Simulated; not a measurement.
# C4ONH11, PBEsol: a self-consistent calculation at fixed positions

Program: an electronic-structure code (development build), plane waves with its own PAW datasets. The system is an isolated atom, molecule or cluster in a periodic box.

## Input

Lengths are in Å, energies in eV and positions fractional. Keys for the starting density, mixing and convergence are left out.

```yaml
crystal:
  lattice:
    - [16.162542, 0.0, 0.0]
    - [0.0, 15.185816, 0.0]
    - [0.0, 0.0, 14.284451]
  atoms:
    - { symbol: C, position: [0.524888684, 0.518252983, 0.580046271] }
    - { symbol: O, position: [0.552712811, 0.483813856, 0.496623334] }
    - { symbol: C, position: [0.469332863, 0.592515069, 0.548077126] }
    - { symbol: C, position: [0.377105606, 0.549975806, 0.525568493] }
    - { symbol: "N", position: [0.375192083, 0.515556241, 0.425474046] }
    - { symbol: C, position: [0.613064598, 0.408943495, 0.531892783] }
    - { symbol: H, position: [0.569311406, 0.542251301, 0.617849608] }
    - { symbol: H, position: [0.487082508, 0.470202397, 0.617683133] }
    - { symbol: H, position: [0.489654604, 0.62033453, 0.487372529] }
    - { symbol: H, position: [0.463810455, 0.640532429, 0.597363464] }
    - { symbol: H, position: [0.33774444, 0.600779796, 0.524381253] }
    - { symbol: H, position: [0.367032196, 0.506768945, 0.573164276] }
    - { symbol: H, position: [0.391021678, 0.566898442, 0.382150392] }
    - { symbol: H, position: [0.423344344, 0.47058853, 0.425248249] }
    - { symbol: H, position: [0.640095808, 0.371902314, 0.478699849] }
    - { symbol: H, position: [0.581629329, 0.359467571, 0.569689155] }
    - { symbol: H, position: [0.66225556, 0.437183266, 0.580114378] }
kpoints:
  mp_grid: { grid: [1, 1, 1], shift: [0.0, 0.0, 0.0] }
magnetization:
  spin_polarized: false
scf:
  occupations: { method: fixed }
  lower_state_search: "off"
hamiltonian:
  pseudopotentials: { kind: paw }
  xc: pbesol
basis:
  ecutwfc: 420
```

## Result

- Free energy: -2097.1420 eV per cell, -123.3613 eV per atom (its zero depends on the PAW datasets)
- Valence electrons: 38
- k-points at the start of the run: 1
- Spin: not polarised

Electrons near each atom are the smooth valence density's integral over a sphere (radii in Å: C 1.06, O 0.95, N 1.02, H 0.66). The spheres may overlap, only waves up to 11 Å⁻¹ are summed, and the values aren't ionic charges.

| Atom | Electrons |
|---|---|
| C 1 | 5.08 |
| O 2 | 5.85 |
| C 3 | 4.72 |
| C 4 | 4.74 |
| N 5 | 5.36 |
| C 6 | 4.50 |
| H 7 | 1.06 |
| H 8 | 0.89 |
| H 9 | 0.97 |
| H 10 | 0.97 |
| H 11 | 1.01 |
| H 12 | 1.06 |
| H 13 | 0.94 |
| H 14 | 0.93 |
| H 15 | 0.93 |
| H 16 | 0.92 |
| H 17 | 0.82 |

Long-wave Fourier components of the smooth valence density, as its integral over the cell times exp(-iG·r), in electrons:

| h k l | d, Å | Re | Im |
|---|---|---|---|
| 1 0 0 | 16.163 | -31.2 | -2.51 |
| 0 1 0 | 15.186 | -34.1 | 2.07 |
| 0 0 1 | 14.284 | -34.5 | 4.00 |
| 1 1 0 | 11.067 | 33.0 | 0.57 |
| 1 -1 0 | 11.067 | 23.1 | 4.94 |
| 1 0 1 | 10.703 | 25.9 | -1.89 |
| 1 0 -1 | 10.703 | 30.8 | 5.95 |
| 0 1 1 | 10.405 | 30.6 | -4.99 |
| 0 1 -1 | 10.405 | 31.4 | 1.50 |
| 1 1 1 | 8.749 | -27.2 | 3.40 |
| 1 1 -1 | 8.749 | -32.9 | -4.23 |
| 1 -1 1 | 8.749 | -19.0 | -1.46 |
| 1 -1 -1 | 8.749 | -22.6 | -6.83 |
| 2 0 0 | 8.081 | 15.4 | 2.37 |

This state isn't known to be the ground state.
